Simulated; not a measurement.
# F6TlCs3O, r2SCAN: a self-consistent calculation at fixed positions

Program: an electronic-structure code (development build), plane waves with its own PAW datasets. The cell is a crystal's, with a point defect. It was generated, and needn't be a real material.

## Input

Lengths are in Å, energies in eV and positions fractional. Keys for the starting density, mixing and convergence are left out.

```yaml
crystal:
  lattice:
    - [-0.00831, 6.965165, 0.027428]
    - [6.954152, -0.00831, 0.00933]
    - [3.466298, 3.458957, -4.917229]
  atoms:
    - { symbol: F, position: [0.002259, 0.298018, 0.989359] }
    - { symbol: F, position: [0.280568, 0.003081, 0.003606] }
    - { symbol: F, position: [0.995432, 0.708354, 0.018446] }
    - { symbol: F, position: [0.716599, 0.0034, 0.996359] }
    - { symbol: Tl, position: [0.980939, 0.001696, 0.009814] }
    - { symbol: F, position: [0.216544, 0.206357, 0.568845] }
    - { symbol: F, position: [0.793112, 0.790796, 0.414713] }
    - { symbol: Cs, position: [0.498134, 0.495612, 0.011116] }
    - { symbol: Cs, position: [0.736663, 0.242726, 0.508949] }
    - { symbol: Cs, position: [0.243332, 0.749961, 0.486811] }
    - { symbol: O, position: [0.85902, 0.712694, 0.008414] }
kpoints:
  mp_grid: { grid: [3, 3, 4], shift: [0.5, 0.5, 0.0] }
magnetization:
  spin_polarized: false
scf:
  occupations: { method: fermi_dirac }
  lower_state_search: "off"
hamiltonian:
  pseudopotentials: { kind: paw }
  xc: r2scan
basis:
  ecutwfc: 500
```

## Result

- Free energy: -33934.7242 eV per cell, -3084.9749 eV per atom (its zero depends on the PAW datasets)
- Energy extrapolated to zero smearing: -33934.7242 eV per cell
- Valence electrons: 88
- k-points at the start of the run: 19
- Spin: not polarised

Electrons near each atom are the smooth valence density's integral over a sphere (radii in Å: F 0.96, Tl 1.40, Cs 1.40, O 0.95). The spheres may overlap, only waves up to 11 Å⁻¹ are summed, and the values aren't ionic charges.

| Atom | Electrons |
|---|---|
| F 1 | 6.77 |
| F 2 | 6.75 |
| F 3 | 8.22 |
| F 4 | 6.82 |
| Tl 5 | 12.03 |
| F 6 | 6.72 |
| F 7 | 6.76 |
| Cs 8 | 6.69 |
| Cs 9 | 6.70 |
| Cs 10 | 6.70 |
| O 11 | 7.56 |

Long-wave Fourier components of the smooth valence density, as its integral over the cell times exp(-iG·r), in electrons:

| h k l | d, Å | Re | Im |
|---|---|---|---|
| 1 0 0 | 5.712 | 20.9 | 5.54 |
| 0 1 0 | 5.692 | 16.3 | 4.76 |
| 0 1 1 | 5.678 | 17.4 | 4.87 |
| 1 0 1 | 5.670 | 20.6 | 5.05 |
| 0 0 1 | 4.936 | 23.8 | -2.30 |
| 1 -1 0 | 4.927 | 14.5 | -4.05 |
| 1 1 1 | 4.915 | 6.63 | 1.92 |
| 1 1 0 | 3.496 | -1.19 | 3.72 |
| 1 -1 -1 | 3.493 | 7.80 | -0.69 |
| 2 0 1 | 3.482 | 31.1 | 6.62 |
| 1 -1 1 | 3.481 | 5.09 | -3.29 |
| 0 2 1 | 3.477 | 28.6 | -1.08 |
| 1 1 2 | 3.470 | 0.26 | 1.82 |
| 1 0 -1 | 2.984 | 8.36 | 5.46 |

This state isn't known to be the ground state.
